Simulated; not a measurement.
# Si4Hf4P4, PBE with spin-orbit coupling: a self-consistent calculation at fixed positions

Program: an electronic-structure code (development build), plane waves with its own PAW datasets. The cell is a known structure type with other elements put in, then strained and with its atoms displaced. It was generated, and needn't be a real material.

## Input

Lengths are in Å, energies in eV and positions fractional. Keys for the starting density, mixing and convergence are left out.

```yaml
crystal:
  lattice:
    - [6.892229, 0.022052, -0.051662]
    - [0.013075, 4.000246, 0.025915]
    - [-0.059211, 0.050094, 7.731102]
  atoms:
    - { symbol: Si, position: [0.763914, 0.276178, 0.632331] }
    - { symbol: Si, position: [0.741053, 0.759615, 0.116242] }
    - { symbol: Si, position: [0.254606, 0.249338, 0.886133] }
    - { symbol: Si, position: [0.22947, 0.72974, 0.377727] }
    - { symbol: Hf, position: [0.019545, 0.251723, 0.179145] }
    - { symbol: Hf, position: [0.47312, 0.757735, 0.680951] }
    - { symbol: Hf, position: [0.523502, 0.259199, 0.326658] }
    - { symbol: Hf, position: [0.972608, 0.764354, 0.818481] }
    - { symbol: P, position: [0.142853, 0.235907, 0.572773] }
    - { symbol: P, position: [0.338928, 0.741777, 0.064028] }
    - { symbol: P, position: [0.646202, 0.240169, 0.940211] }
    - { symbol: P, position: [0.853254, 0.758074, 0.426619] }
kpoints:
  mp_grid: { grid: [3, 5, 3], shift: [0.5, 0.5, 0.0] }
magnetization:
  noncollinear: true
  spin_orbit: true
scf:
  occupations: { method: fermi_dirac }
hamiltonian:
  pseudopotentials: { kind: paw_fr }
  xc: pbe
basis:
  ecutwfc: 420
```

## Result

- Free energy: -68527.7806 eV per cell, -5710.6484 eV per atom (its zero depends on the PAW datasets)
- Energy extrapolated to zero smearing: -68527.6556 eV per cell
- Valence electrons: 140
- k-points at the start of the run: 23
- Spin: spinor wavefunctions, with every site's spin moment under 0.01 μB

Electrons near each atom are the smooth valence density's integral over a sphere (radii in Å: Si 1.40, Hf 1.40, P 1.39). The spheres may overlap, only waves up to 11 Å⁻¹ are summed, and the values aren't ionic charges.

| Atom | Electrons |
|---|---|
| Si 1 | 3.47 |
| Si 2 | 3.51 |
| Si 3 | 3.51 |
| Si 4 | 3.46 |
| Hf 5 | 23.89 |
| Hf 6 | 23.82 |
| Hf 7 | 23.80 |
| Hf 8 | 23.89 |
| P 9 | 4.49 |
| P 10 | 4.50 |
| P 11 | 4.52 |
| P 12 | 4.48 |

Long-wave Fourier components of the smooth valence density, as its integral over the cell times exp(-iG·r), in electrons:

| h k l | d, Å | Re | Im |
|---|---|---|---|
| 0 0 1 | 7.730 | -0.27 | 0.66 |
| 1 0 0 | 6.891 | 0.87 | 0.52 |
| 1 0 -1 | 5.183 | 29.6 | 0.82 |
| 1 0 1 | 5.106 | 30.2 | -0.09 |
| 0 1 0 | 4.000 | 1.38 | -0.05 |
| 0 0 2 | 3.865 | -42.5 | 0.68 |
| 0 1 1 | 3.571 | -59.8 | 4.04 |
| 0 1 -1 | 3.534 | 61.3 | -3.22 |
| 1 1 0 | 3.469 | 2.29 | 0.17 |
| 1 -1 0 | 3.450 | 1.31 | 0.20 |
| 2 0 0 | 3.446 | 63.1 | 2.16 |
| 1 0 -2 | 3.393 | 6.92 | 1.15 |
| 1 0 2 | 3.349 | -9.73 | -1.99 |
| 1 -1 -1 | 3.172 | 2.59 | 1.25 |

This state isn't known to be the ground state.
